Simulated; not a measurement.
# CaS, PBE: a self-consistent calculation at fixed positions

Program: an electronic-structure code (development build), plane waves with its own PAW datasets. The cell is strained, with displaced atoms. It was generated, and needn't be a real material.

## Input

Lengths are in Å, energies in eV and positions fractional. Keys for the starting density, mixing and convergence are left out.

```yaml
crystal:
  lattice:
    - [0.035111, 2.80635, 2.770528]
    - [2.827235, 0.020972, 2.784668]
    - [2.814694, 2.807949, 0.033513]
  atoms:
    - { symbol: Ca, position: [0.011874, 0.985767, 0.015678] }
    - { symbol: S, position: [0.50865, 0.499382, 0.506697] }
kpoints:
  mp_grid: { grid: [6, 6, 6], shift: [0.5, 0.5, 0.5] }
magnetization:
  spin_polarized: false
scf:
  occupations: { method: fermi_dirac }
  lower_state_search: "off"
hamiltonian:
  pseudopotentials: { kind: paw }
  xc: pbe
basis:
  ecutwfc: 420
```

## Result

- Free energy: -2723.2059 eV per cell, -1361.6030 eV per atom (its zero depends on the PAW datasets)
- Energy extrapolated to zero smearing: -2723.2059 eV per cell
- Valence electrons: 16
- k-points at the start of the run: 108
- Spin: not polarised

Electrons near each atom are the smooth valence density's integral over a sphere (radii in Å: Ca 1.40, S 1.32). The spheres may overlap, only waves up to 11 Å⁻¹ are summed, and the values aren't ionic charges.

| Atom | Electrons |
|---|---|
| Ca 1 | 8.53 |
| S 2 | 5.45 |

Long-wave Fourier components of the smooth valence density, as its integral over the cell times exp(-iG·r), in electrons:

| h k l | d, Å | Re | Im |
|---|---|---|---|
| 1 1 1 | 3.252 | 2.89 | -0.21 |
| 0 1 0 | 3.220 | 2.89 | 0.53 |
| 0 0 1 | 3.200 | 2.89 | -0.46 |
| 1 0 0 | 3.198 | 2.90 | -0.28 |
| 0 1 1 | 2.803 | 7.70 | -0.14 |
| 1 0 1 | 2.796 | 7.59 | -1.14 |
| 1 1 0 | 2.760 | 7.54 | -0.04 |
| 1 1 2 | 1.988 | 4.24 | -0.74 |
| 1 2 1 | 1.984 | 4.27 | -0.05 |
| 1 -1 0 | 1.972 | 4.18 | -0.61 |
| 2 1 1 | 1.971 | 4.17 | -0.66 |
| 0 1 -1 | 1.958 | 4.10 | 0.68 |
| 1 0 -1 | 1.950 | 4.12 | 0.07 |
| 1 2 2 | 1.700 | 2.49 | -0.22 |

This state isn't known to be the ground state.
